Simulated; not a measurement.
# Ba2Ir2In8, r2SCAN: a self-consistent calculation at fixed positions

Program: an electronic-structure code (development build), plane waves with its own PAW datasets. The cell matches entry 4305632 of the Crystallography Open Database, at 0.985 times its volume per atom.

## Input

Lengths are in Å, energies in eV and positions fractional. Keys for the starting density, mixing and convergence are left out.

```yaml
crystal:
  lattice:
    - [8.59772278, 0.0, 0.0]
    - [0.0, 4.37327815, 0.0]
    - [0.0, 0.0, 7.86589162]
  atoms:
    - { symbol: Ba, position: [0.25, 0.0, 0.60801] }
    - { symbol: Ba, position: [0.75, 0.0, 0.39199] }
    - { symbol: Ir, position: [0.25, 0.0, 0.18371] }
    - { symbol: Ir, position: [0.75, 0.0, 0.81629] }
    - { symbol: In, position: [0.06853, 0.5, 0.2991] }
    - { symbol: In, position: [0.43147, 0.5, 0.2991] }
    - { symbol: In, position: [0.56853, 0.5, 0.7009] }
    - { symbol: In, position: [0.93147, 0.5, 0.7009] }
    - { symbol: In, position: [0.25, 0.5, 0.94534] }
    - { symbol: In, position: [0.75, 0.5, 0.05466] }
    - { symbol: In, position: [0.0, 0.0, 0.0] }
    - { symbol: In, position: [0.5, 0.0, 0.0] }
kpoints:
  mp_grid: { grid: [2, 4, 3], shift: [0.0, 0.0, 0.5] }
magnetization:
  spin_polarized: false
scf:
  occupations: { method: fermi_dirac, width: 0.0104 }
  lower_state_search: "off"
hamiltonian:
  pseudopotentials: { kind: paw }
  xc: r2scan
basis:
  ecutwfc: 500
```

## Result

- Free energy: -80726.4210 eV per cell, -6727.2017 eV per atom (its zero depends on the PAW datasets)
- Energy extrapolated to zero smearing: -80726.4182 eV per cell
- Valence electrons: 158
- k-points at the start of the run: 12
- Spin: not polarised

Electrons near each atom are the smooth valence density's integral over a sphere (radii in Å: Ba 1.40, Ir 1.40, In 1.40). The spheres may overlap, only waves up to 11 Å⁻¹ are summed, and the values aren't ionic charges.

| Atom | Electrons |
|---|---|
| Ba 1 | 7.41 |
| Ba 2 | 7.41 |
| Ir 3 | 16.06 |
| Ir 4 | 16.06 |
| In 5 | 11.49 |
| In 6 | 11.49 |
| In 7 | 11.49 |
| In 8 | 11.49 |
| In 9 | 11.53 |
| In 10 | 11.53 |
| In 11 | 11.64 |
| In 12 | 11.64 |

Long-wave Fourier components of the smooth valence density, as its integral over the cell times exp(-iG·r), in electrons:

| h k l | d, Å | Re | Im |
|---|---|---|---|
| 0 0 1 | 7.866 | 31.3 | 0.00 |
| 1 0 1 | 5.803 | -28.0 | 0.00 |
| 1 0 -1 | 5.803 | 28.0 | 0.00 |
| 0 1 0 | 4.373 | -1.45 | 0.00 |
| 2 0 0 | 4.299 | -12.1 | 0.00 |
| 0 0 2 | 3.933 | -12.2 | 0.00 |
| 0 1 1 | 3.822 | 14.3 | 0.00 |
| 0 1 -1 | 3.822 | 14.3 | 0.00 |
| 2 0 1 | 3.772 | -8.45 | 0.00 |
| 2 0 -1 | 3.772 | -8.45 | 0.00 |
| 1 0 2 | 3.576 | -6.44 | 0.00 |
| 1 0 -2 | 3.576 | 6.44 | 0.00 |
| 1 1 1 | 3.493 | -7.86 | 0.00 |
| 1 1 -1 | 3.493 | 7.86 | 0.00 |

This state isn't known to be the ground state.
